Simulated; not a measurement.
# TiF4, HSE06: a self-consistent calculation at fixed positions

Program: an electronic-structure code (development build), plane waves with its own PAW datasets. The cell is a known structure type with other elements put in, at an estimated volume. It was generated, and needn't be a real material.

## Input

Lengths are in Å, energies in eV and positions fractional. Keys for the starting density, mixing and convergence are left out.

```yaml
crystal:
  lattice:
    - [0.0, 4.012283, 0.0]
    - [4.012283, 0.0, 0.0]
    - [2.006141, 2.006141, -3.992602]
  atoms:
    - { symbol: Ti, position: [0.0, 0.0, 0.0], spin: 1.0 }
    - { symbol: F, position: [0.5, 0.0, 0.0], spin: 0.0 }
    - { symbol: F, position: [0.0, 0.5, 0.0], spin: 0.0 }
    - { symbol: F, position: [0.2277, 0.2277, 0.5446], spin: 0.0 }
    - { symbol: F, position: [0.7723, 0.7723, 0.4554], spin: 0.0 }
kpoints:
  mp_grid: { grid: [3, 3, 3], shift: [0, 0, 0] }
magnetization:
  spin_polarized: true
scf:
  occupations: { method: methfessel_paxton, width: 0.0561 }
hamiltonian:
  pseudopotentials: { kind: paw }
  xc: hse06
basis:
  ecutwfc: 420
```

## Result

The hybrid ran on the mesh above. Its free energy and density were then corrected to a 5×5×5 mesh, by adding the change that a PBE run showed between the two meshes.

- Free energy: -5737.1036 eV per cell, -1147.4207 eV per atom (its zero depends on the PAW datasets)
- Valence electrons: 40
- k-points at the start of the run: 6
- Spin: collinear, with every site's spin moment under 0.01 μB

Electrons near each atom are the smooth valence density's integral over a sphere (radii in Å: Ti 1.40, F 0.96). The spheres may overlap, only waves up to 11 Å⁻¹ are summed, and the values aren't ionic charges.

| Atom | Electrons |
|---|---|
| Ti 1 | 11.64 |
| F 2 | 6.75 |
| F 3 | 6.75 |
| F 4 | 6.72 |
| F 5 | 6.72 |

Long-wave Fourier components of the smooth valence density, as the integral over the cell of the density times exp(-iG·r), in electrons:

| h k l | d, Å | Re | Im |
|---|---|---|---|
| 0 0 1 | 3.993 | 8.63 | 0.00 |
| 0 1 1 | 3.585 | 9.48 | 0.00 |
| 1 0 1 | 3.585 | 9.48 | 0.00 |
| 0 1 0 | 3.585 | 9.48 | 0.00 |
| 1 0 0 | 3.585 | 9.48 | 0.00 |
| 1 1 1 | 2.837 | 6.67 | 0.00 |
| 1 -1 0 | 2.837 | 6.67 | 0.00 |
| 1 1 2 | 2.313 | -12.5 | 0.00 |
| 1 -1 1 | 2.313 | -12.5 | 0.00 |
| 1 -1 -1 | 2.313 | -12.5 | 0.00 |
| 1 1 0 | 2.313 | -12.5 | 0.00 |
| 0 1 2 | 2.218 | 1.55 | 0.00 |
| 1 0 2 | 2.218 | 1.55 | 0.00 |
| 0 1 -1 | 2.218 | 1.55 | 0.00 |

This state isn't known to be the ground state. A hybrid can settle in a wrong state on a partly filled d or f shell, so these values are doubtful.
